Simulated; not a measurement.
# V4O6, r2SCAN +U: a self-consistent calculation at fixed positions

Program: an electronic-structure code (development build), plane waves with its own PAW datasets. The cell is strained, with displaced atoms. It was generated, and needn't be a real material.

## Input

Lengths are in Å, energies in eV and positions fractional. Keys for the starting density, mixing and convergence are left out.

```yaml
crystal:
  lattice:
    - [5.55537902, -0.03563294, -0.03064086]
    - [3.25071282, 4.32656552, -0.03597121]
    - [3.24583303, 1.5761724, 4.09467708]
  atoms:
    - { symbol: V, position: [0.09803041, 0.09679838, 0.09249277], spin: 2.0 }
    - { symbol: V, position: [0.38993962, 0.37635773, 0.4081487], spin: 2.0 }
    - { symbol: V, position: [0.90634524, 0.90279662, 0.88723935], spin: 2.0 }
    - { symbol: V, position: [0.6033406, 0.62485018, 0.5737642], spin: 2.0 }
    - { symbol: O, position: [0.6764842, 0.82185804, 0.25741986], spin: 0.0 }
    - { symbol: O, position: [0.25362183, 0.69915677, 0.78668464], spin: 0.0 }
    - { symbol: O, position: [0.80220209, 0.26517407, 0.68519051], spin: 0.0 }
    - { symbol: O, position: [0.29958952, 0.18960442, 0.73833935], spin: 0.0 }
    - { symbol: O, position: [0.74756797, 0.32092497, 0.17172208], spin: 0.0 }
    - { symbol: O, position: [0.19851744, 0.74043479, 0.30739716], spin: 0.0 }
kpoints:
  mp_grid: { grid: [4, 5, 5], shift: [0.5, 0.5, 0.5] }
magnetization:
  spin_polarized: true
scf:
  occupations: { method: fermi_dirac, width: 0.0363 }
hamiltonian:
  pseudopotentials: { kind: paw }
  xc: r2scan
  hubbard:
    projectors: all-electron-ortho-atomic
    sites: [{ species: V, l: d, u_eff: 4.66 }]
basis:
  ecutwfc: 500
```

## Result

- Free energy: -15038.7839 eV per cell, -1503.8784 eV per atom (its zero depends on the PAW datasets)
- Energy extrapolated to zero smearing: -15038.7838 eV per cell
- Valence electrons: 88
- k-points at the start of the run: 50
- Spin: collinear
- Total spin moment of the cell: about 0.0 μB

Electrons near each atom are the smooth valence density's integral over a sphere (radii in Å: V 1.40, O 0.95). The spheres may overlap, only waves up to 11 Å⁻¹ are summed, and the values aren't ionic charges. The spin moments are the program's own, from other spheres that don't overlap.

| Atom | Electrons | Spin moment, μB |
|---|---|---|
| V 1 | 17.17 | 0.93 |
| V 2 | 17.52 | 0.84 |
| V 3 | 16.87 | -1.02 |
| V 4 | 18.12 | -0.69 |
| O 5 | 6.77 | 0.10 |
| O 6 | 6.56 | 0.14 |
| O 7 | 6.49 | 0.12 |
| O 8 | 6.78 | -0.11 |
| O 9 | 6.39 | -0.11 |
| O 10 | 6.49 | -0.12 |

Long-wave Fourier components of the smooth valence density, as the integral over the cell of the density times exp(-iG·r), in electrons:

| h k l | d, Å | Re | Im |
|---|---|---|---|
| 1 1 1 | 4.663 | 3.40 | 0.34 |
| 1 0 0 | 4.146 | 0.07 | -0.83 |
| 0 0 1 | 4.119 | -2.27 | 0.42 |
| 0 1 0 | 4.059 | 1.68 | 0.17 |
| 1 1 0 | 3.696 | 17.6 | -1.24 |
| 1 0 1 | 3.681 | 21.7 | 2.68 |
| 0 1 1 | 3.608 | 19.2 | -0.15 |
| 2 1 1 | 2.757 | -33.5 | -2.30 |
| 1 1 2 | 2.705 | -31.9 | -4.22 |
| 1 2 1 | 2.676 | -32.8 | -1.83 |
| 1 0 -1 | 2.497 | 20.5 | -1.22 |
| 0 1 -1 | 2.481 | 19.9 | -2.19 |
| 1 -1 0 | 2.466 | 19.5 | 0.17 |
| 2 1 2 | 2.365 | 1.24 | 0.97 |

This state isn't known to be the ground state.
